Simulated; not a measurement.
# Co4C2OClS3, a composed functional: a self-consistent calculation at fixed positions

Program: an electronic-structure code (development build), plane waves with its own PAW datasets. The cell is a stack of two films. It was generated, and needn't be a real material.

## Input

Lengths are in Å, energies in eV and positions fractional. Keys for the starting density, mixing and convergence are left out.

```yaml
crystal:
  lattice:
    - [4.32123, -0.025995, 0.014505]
    - [-0.026219, 4.351767, -0.002342]
    - [0.02549, -0.004081, 7.641736]
  atoms:
    - { symbol: Co, position: [0.536533, 0.822403, 0.092034], spin: 3.0 }
    - { symbol: Co, position: [0.047613, 0.59936, 0.278679], spin: 3.0 }
    - { symbol: Co, position: [0.066635, 0.123712, 0.084191], spin: 3.0 }
    - { symbol: Co, position: [0.551571, 0.335679, 0.281058], spin: 3.0 }
    - { symbol: C, position: [0.807442, 0.473761, 0.092602] }
    - { symbol: C, position: [0.322837, 0.960695, 0.274255] }
    - { symbol: O, position: [0.40348, 0.819819, 0.804121] }
    - { symbol: Cl, position: [0.909836, 0.307632, 0.514911] }
    - { symbol: S, position: [0.409599, 0.321578, 0.804444] }
    - { symbol: S, position: [0.407302, 0.80414, 0.508828] }
    - { symbol: S, position: [0.897856, 0.818785, 0.804634] }
kpoints:
  mp_grid: { grid: [4, 4, 3], shift: [0.0, 0.5, 0.5] }
magnetization:
  spin_polarized: true
scf:
  occupations: { method: fermi_dirac, width: 0.0615 }
hamiltonian:
  pseudopotentials: { kind: paw }
  xc: { exchange: rpbe, correlation: pbe }
basis:
  ecutwfc: 420
```

## Result

- Free energy: -25387.3170 eV per cell, -2307.9379 eV per atom (its zero depends on the PAW datasets)
- Energy extrapolated to zero smearing: -25387.2540 eV per cell
- Valence electrons: 107
- k-points at the start of the run: 24
- Spin: collinear
- Total spin moment of the cell: about 4.2 μB

Electrons near each atom are the smooth valence density's integral over a sphere (radii in Å: Co 1.39, C 1.06, O 0.95, Cl 1.28, S 1.32). The spheres may overlap, only waves up to 11 Å⁻¹ are summed, and the values aren't ionic charges. The spin moments are the program's own, from other spheres that don't overlap.

| Atom | Electrons | Spin moment, μB |
|---|---|---|
| Co 1 | 17.22 | 1.05 |
| Co 2 | 17.28 | 0.76 |
| Co 3 | 16.95 | 0.96 |
| Co 4 | 17.14 | 1.12 |
| C 5 | 3.86 | -0.10 |
| C 6 | 4.07 | -0.05 |
| O 7 | 5.48 | 0.03 |
| Cl 8 | 6.24 | 0.09 |
| S 9 | 4.97 | 0.02 |
| S 10 | 5.21 | 0.03 |
| S 11 | 5.05 | 0.01 |

Long-wave Fourier components of the smooth valence density, as its integral over the cell times exp(-iG·r), in electrons:

| h k l | d, Å | Re | Im |
|---|---|---|---|
| 0 0 1 | 7.642 | 17.8 | -38.0 |
| 0 1 0 | 4.351 | -0.95 | 2.72 |
| 1 0 0 | 4.321 | -4.32 | -4.24 |
| 0 0 2 | 3.821 | -16.3 | -10.3 |
| 0 1 -1 | 3.783 | 20.6 | -5.58 |
| 0 1 1 | 3.780 | 10.1 | 15.0 |
| 1 0 1 | 3.772 | -1.05 | -3.18 |
| 1 0 -1 | 3.751 | -1.80 | 0.96 |
| 1 -1 0 | 3.085 | -7.22 | -0.14 |
| 1 1 0 | 3.048 | -1.13 | -13.0 |
| 0 1 -2 | 2.873 | 16.1 | 13.4 |
| 1 0 2 | 2.872 | 7.16 | 0.71 |
| 0 1 2 | 2.870 | 17.9 | -15.7 |
| 1 -1 1 | 2.866 | 3.48 | 18.5 |

This state isn't known to be the ground state.
